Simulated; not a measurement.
# NiAgO2, PBE with spin-orbit coupling: a self-consistent calculation at fixed positions

Program: an electronic-structure code (development build), plane waves with its own PAW datasets. The cell is strained, with displaced atoms. It was generated, and needn't be a real material.

## Input

Lengths are in Å, energies in eV and positions fractional. Keys for the starting density, mixing and convergence are left out.

```yaml
crystal:
  lattice:
    - [2.882706, -0.017382, -0.0215]
    - [-1.456406, 2.616156, 0.002183]
    - [-0.034758, -1.758917, 6.364243]
  atoms:
    - { symbol: Ni, position: [0.481168, 0.988159, 0.5035], spin: 2, spin_axis: [0.99995, -0.00603, -0.00746] }
    - { symbol: Ag, position: [0.99992, 0.004606, 0.998093] }
    - { symbol: O, position: [0.085627, 0.214702, 0.344193] }
    - { symbol: O, position: [0.874242, 0.773189, 0.650607] }
kpoints:
  mp_grid: { grid: [7, 7, 3], shift: [0.0, 0.0, 0.5] }
magnetization:
  noncollinear: true
  spin_orbit: true
scf:
  occupations: { method: fermi_dirac, width: 0.0568 }
hamiltonian:
  pseudopotentials: { kind: paw_fr }
  xc: pbe
basis:
  ecutwfc: 420
```

## Result

- Free energy: -14565.1030 eV per cell, -3641.2758 eV per atom (its zero depends on the PAW datasets)
- Energy extrapolated to zero smearing: -14565.0923 eV per cell
- Valence electrons: 49
- k-points at the start of the run: 147
- Spin: spinor wavefunctions
- Total spin moment of the cell: about (0.9, 0.0, 0.0) μB

Electrons near each atom are the smooth valence density's integral over a sphere (radii in Å: Ni 1.38, Ag 1.40, O 0.95). The spheres may overlap, only waves up to 11 Å⁻¹ are summed, and the values aren't ionic charges. The spin moments are the program's own, under a smooth weight round each atom that overlaps its neighbours', so an atom can show some of a neighbour's spin and they needn't add up to the total.

| Atom | Electrons | Spin moment (x, y, z), μB |
|---|---|---|
| Ni 1 | 18.38 | 0.66, 0.00, -0.01 |
| Ag 2 | 18.02 | 0.02, 0.00, 0.00 |
| O 3 | 5.59 | 0.14, 0.00, 0.00 |
| O 4 | 5.62 | 0.15, 0.00, 0.00 |

Long-wave Fourier components of the smooth valence density, as its integral over the cell times exp(-iG·r), in electrons:

| h k l | d, Å | Re | Im |
|---|---|---|---|
| 0 0 1 | 6.358 | -5.95 | 0.46 |
| 0 0 2 | 3.179 | 23.7 | -0.39 |
| 0 1 -1 | 2.586 | 4.29 | -1.54 |
| 1 -1 0 | 2.516 | 4.37 | 0.28 |
| 0 1 0 | 2.511 | 24.5 | 0.65 |
| 1 0 0 | 2.483 | 4.60 | -0.67 |
| 1 -1 1 | 2.445 | 23.5 | 0.80 |
| 1 0 -1 | 2.437 | 22.9 | 1.60 |
| 0 1 -2 | 2.294 | 14.5 | 0.81 |
| 1 -1 -1 | 2.248 | 14.4 | 0.44 |
| 1 0 1 | 2.207 | 14.3 | 0.29 |
| 0 1 1 | 2.146 | -7.72 | -1.05 |
| 0 0 3 | 2.119 | 4.46 | 1.36 |
| 1 0 -2 | 2.112 | -7.17 | -2.48 |

This state isn't known to be the ground state.
